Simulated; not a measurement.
# Zn3Gd2TbPt3, r2SCAN: a self-consistent calculation at fixed positions

Program: an electronic-structure code (development build), plane waves with its own PAW datasets. The cell is a crystal's, with a point defect. It was generated, and needn't be a real material.

## Input

Lengths are in Å, energies in eV and positions fractional. Keys for the starting density, mixing and convergence are left out.

```yaml
crystal:
  lattice:
    - [7.216493, 0.00585, 0.005413]
    - [-3.60318, 6.255628, -0.000513]
    - [0.003, 0.001404, 4.009782]
  atoms:
    - { symbol: Zn, position: [0.742622, 0.998334, 0.49708] }
    - { symbol: Zn, position: [0.249682, 0.247209, 0.492249] }
    - { symbol: Zn, position: [0.99685, 0.755195, 0.485215] }
    - { symbol: Gd, position: [0.410938, 0.000531, 0.999283] }
    - { symbol: Gd, position: [0.579026, 0.58658, 0.006343] }
    - { symbol: Tb, position: [0.997273, 0.413532, 0.99507] }
    - { symbol: Pt, position: [0.996339, 0.995513, 0.988321] }
    - { symbol: Pt, position: [0.327032, 0.664655, 0.479944] }
    - { symbol: Pt, position: [0.674576, 0.335232, 0.499988] }
kpoints:
  mp_grid: { grid: [3, 3, 5], shift: [0.5, 0.5, 0.5] }
magnetization:
  spin_polarized: false
scf:
  occupations: { method: fermi_dirac }
  lower_state_search: standard
hamiltonian:
  pseudopotentials: { kind: paw }
  xc: r2scan
basis:
  ecutwfc: 500
```

## Result

- Free energy: -76223.9627 eV per cell, -8469.3292 eV per atom (its zero depends on the PAW datasets)
- Energy extrapolated to zero smearing: -76223.7572 eV per cell
- Valence electrons: 145
- k-points at the start of the run: 23
- Spin: not polarised

Electrons near each atom are the smooth valence density's integral over a sphere (radii in Å: Zn 1.40, Gd 1.40, Tb 1.40, Pt 1.40). The spheres may overlap, only waves up to 11 Å⁻¹ are summed, and the values aren't ionic charges.

| Atom | Electrons |
|---|---|
| Zn 1 | 11.30 |
| Zn 2 | 11.27 |
| Zn 3 | 11.31 |
| Gd 4 | 15.92 |
| Gd 5 | 15.90 |
| Tb 6 | 16.85 |
| Pt 7 | 17.05 |
| Pt 8 | 17.15 |
| Pt 9 | 17.14 |

Long-wave Fourier components of the smooth valence density, as its integral over the cell times exp(-iG·r), in electrons:

| h k l | d, Å | Re | Im |
|---|---|---|---|
| 0 1 0 | 6.258 | -0.78 | -0.01 |
| 1 0 0 | 6.256 | 1.43 | 0.09 |
| 1 -1 0 | 6.247 | -1.70 | 0.61 |
| 0 0 1 | 4.010 | -2.76 | -2.30 |
| 1 1 0 | 3.615 | 13.0 | -4.94 |
| 1 -2 0 | 3.610 | 14.8 | -7.60 |
| 2 -1 0 | 3.608 | 12.1 | 3.22 |
| 1 0 1 | 3.378 | 5.89 | 1.06 |
| 0 1 1 | 3.377 | 7.99 | 1.38 |
| 1 -1 1 | 3.376 | 7.04 | 1.12 |
| 0 1 -1 | 3.375 | 3.72 | -1.79 |
| 1 0 -1 | 3.373 | 8.67 | -1.99 |
| 1 -1 -1 | 3.373 | 6.06 | 0.37 |
| 0 2 0 | 3.129 | 13.4 | 1.92 |

This state isn't known to be the ground state.
